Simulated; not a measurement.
# Sr2MoFeO6, BLYP: a self-consistent calculation at fixed positions

Program: an electronic-structure code (development build), plane waves with its own PAW datasets. The cell matches entry 1526639 of the Crystallography Open Database, at 1.036 times its volume per atom.

## Input

Lengths are in Å, energies in eV and positions fractional. Keys for the starting density, mixing and convergence are left out.

```yaml
crystal:
  lattice:
    - [0.0, 5.638661, 0.0]
    - [5.638661, 0.0, 0.0]
    - [2.819331, 2.819331, -4.000506]
  atoms:
    - { symbol: Sr, position: [0.75, 0.25, 0.5] }
    - { symbol: Sr, position: [0.25, 0.75, 0.5] }
    - { symbol: Mo, position: [0.5, 0.5, 0.0] }
    - { symbol: Fe, position: [0.0, 0.0, 0.0] }
    - { symbol: O, position: [0.235, 0.235, 0.53] }
    - { symbol: O, position: [0.765, 0.765, 0.47] }
    - { symbol: O, position: [0.248, 0.248, 0.0] }
    - { symbol: O, position: [0.248, 0.752, 0.0] }
    - { symbol: O, position: [0.752, 0.752, 0.0] }
    - { symbol: O, position: [0.752, 0.248, 0.0] }
kpoints:
  mp_grid: { grid: [4, 4, 5], shift: [0.0, 0.0, 0.5] }
magnetization:
  spin_polarized: false
scf:
  occupations: { method: fermi_dirac }
  lower_state_search: "off"
hamiltonian:
  pseudopotentials: { kind: paw }
  xc: blyp
basis:
  ecutwfc: 420
```

## Result

- Free energy: -19995.0303 eV per cell, -1999.5030 eV per atom (its zero depends on the PAW datasets)
- Energy extrapolated to zero smearing: -19994.9847 eV per cell
- Valence electrons: 86
- k-points at the start of the run: 27
- Spin: not polarised

Electrons near each atom are the smooth valence density's integral over a sphere (radii in Å: Sr 1.40, Mo 1.40, Fe 1.40, O 0.95). The spheres may overlap, only waves up to 11 Å⁻¹ are summed, and the values aren't ionic charges.

| Atom | Electrons |
|---|---|
| Sr 1 | 8.01 |
| Sr 2 | 8.01 |
| Mo 3 | 12.89 |
| Fe 4 | 16.63 |
| O 5 | 5.69 |
| O 6 | 5.69 |
| O 7 | 5.69 |
| O 8 | 5.69 |
| O 9 | 5.69 |
| O 10 | 5.69 |

Long-wave Fourier components of the smooth valence density, as its integral over the cell times exp(-iG·r), in electrons:

| h k l | d, Å | Re | Im |
|---|---|---|---|
| 0 1 0 | 4.609 | 4.45 | 0.00 |
| 0 1 1 | 4.609 | 4.45 | 0.00 |
| 1 0 0 | 4.609 | 4.45 | 0.00 |
| 1 0 1 | 4.609 | 4.45 | 0.00 |
| 0 0 1 | 4.000 | 20.6 | 0.00 |
| 1 1 1 | 3.987 | 20.5 | 0.00 |
| 1 -1 0 | 3.987 | 20.5 | 0.00 |
| 1 1 0 | 2.824 | 18.0 | 0.00 |
| 1 1 2 | 2.824 | 18.0 | 0.00 |
| 1 -1 1 | 2.824 | 18.0 | 0.00 |
| 1 -1 -1 | 2.824 | 18.0 | 0.00 |
| 0 2 1 | 2.819 | 17.9 | 0.00 |
| 2 0 1 | 2.819 | 17.9 | 0.00 |
| 0 1 2 | 2.411 | 2.09 | 0.00 |

This state isn't known to be the ground state.
